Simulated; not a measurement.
# Cs2Co2Cl6, PBEsol: a self-consistent calculation at fixed positions

Program: an electronic-structure code (development build), plane waves with its own PAW datasets. The cell is strained, with displaced atoms. It was generated, and needn't be a real material.

## Input

Lengths are in Å, energies in eV and positions fractional. Keys for the starting density, mixing and convergence are left out.

```yaml
crystal:
  lattice:
    - [7.210736, -0.004939, -0.213792]
    - [-3.609645, 6.228043, 0.044074]
    - [-0.179048, -0.060751, 6.139199]
  atoms:
    - { symbol: Cs, position: [0.343709, 0.735143, 0.802326] }
    - { symbol: Cs, position: [0.619069, 0.293992, 0.205647] }
    - { symbol: Co, position: [0.959608, 0.008971, 0.974089] }
    - { symbol: Co, position: [0.981475, 0.977978, 0.488227] }
    - { symbol: Cl, position: [0.208036, 0.849581, 0.2243] }
    - { symbol: Cl, position: [0.32131, 0.180679, 0.736486] }
    - { symbol: Cl, position: [0.114583, 0.274584, 0.228429] }
    - { symbol: Cl, position: [0.853925, 0.154275, 0.770816] }
    - { symbol: Cl, position: [0.689157, 0.815835, 0.238343] }
    - { symbol: Cl, position: [0.799909, 0.620669, 0.785456] }
kpoints:
  mp_grid: { grid: [3, 3, 3], shift: [0.5, 0.0, 0.0] }
magnetization:
  spin_polarized: false
scf:
  occupations: { method: gaussian, width: 0.0131 }
  lower_state_search: "off"
hamiltonian:
  pseudopotentials: { kind: paw }
  xc: pbesol
basis:
  ecutwfc: 420
```

## Result

- Free energy: -27730.3417 eV per cell, -2773.0342 eV per atom (its zero depends on the PAW datasets)
- Energy extrapolated to zero smearing: -27730.3395 eV per cell
- Valence electrons: 94
- k-points at the start of the run: 14
- Spin: not polarised

Electrons near each atom are the smooth valence density's integral over a sphere (radii in Å: Cs 1.40, Co 1.39, Cl 1.28). The spheres may overlap, only waves up to 11 Å⁻¹ are summed, and the values aren't ionic charges.

| Atom | Electrons |
|---|---|
| Cs 1 | 6.69 |
| Cs 2 | 6.70 |
| Co 3 | 16.74 |
| Co 4 | 16.11 |
| Cl 5 | 6.16 |
| Cl 6 | 6.14 |
| Cl 7 | 6.19 |
| Cl 8 | 6.38 |
| Cl 9 | 6.20 |
| Cl 10 | 6.11 |

Long-wave Fourier components of the smooth valence density, as its integral over the cell times exp(-iG·r), in electrons:

| h k l | d, Å | Re | Im |
|---|---|---|---|
| 1 -1 0 | 6.240 | 30.3 | 2.81 |
| 1 0 0 | 6.228 | 28.6 | 5.52 |
| 0 1 0 | 6.225 | 35.1 | -0.23 |
| 0 0 1 | 6.130 | 7.64 | 1.21 |
| 1 0 -1 | 4.508 | -0.35 | 1.30 |
| 1 -1 -1 | 4.465 | -2.00 | 4.16 |
| 0 1 -1 | 4.412 | -0.39 | -0.82 |
| 0 1 1 | 4.325 | -0.94 | -2.25 |
| 1 -1 1 | 4.286 | -3.26 | 5.05 |
| 1 0 1 | 4.242 | -1.61 | 3.83 |
| 2 -1 0 | 3.601 | 24.6 | 16.8 |
| 1 -2 0 | 3.599 | 24.5 | 9.30 |
| 1 1 0 | 3.592 | 25.9 | -0.25 |
| 2 -1 -1 | 3.188 | -2.20 | 6.42 |

This state isn't known to be the ground state.
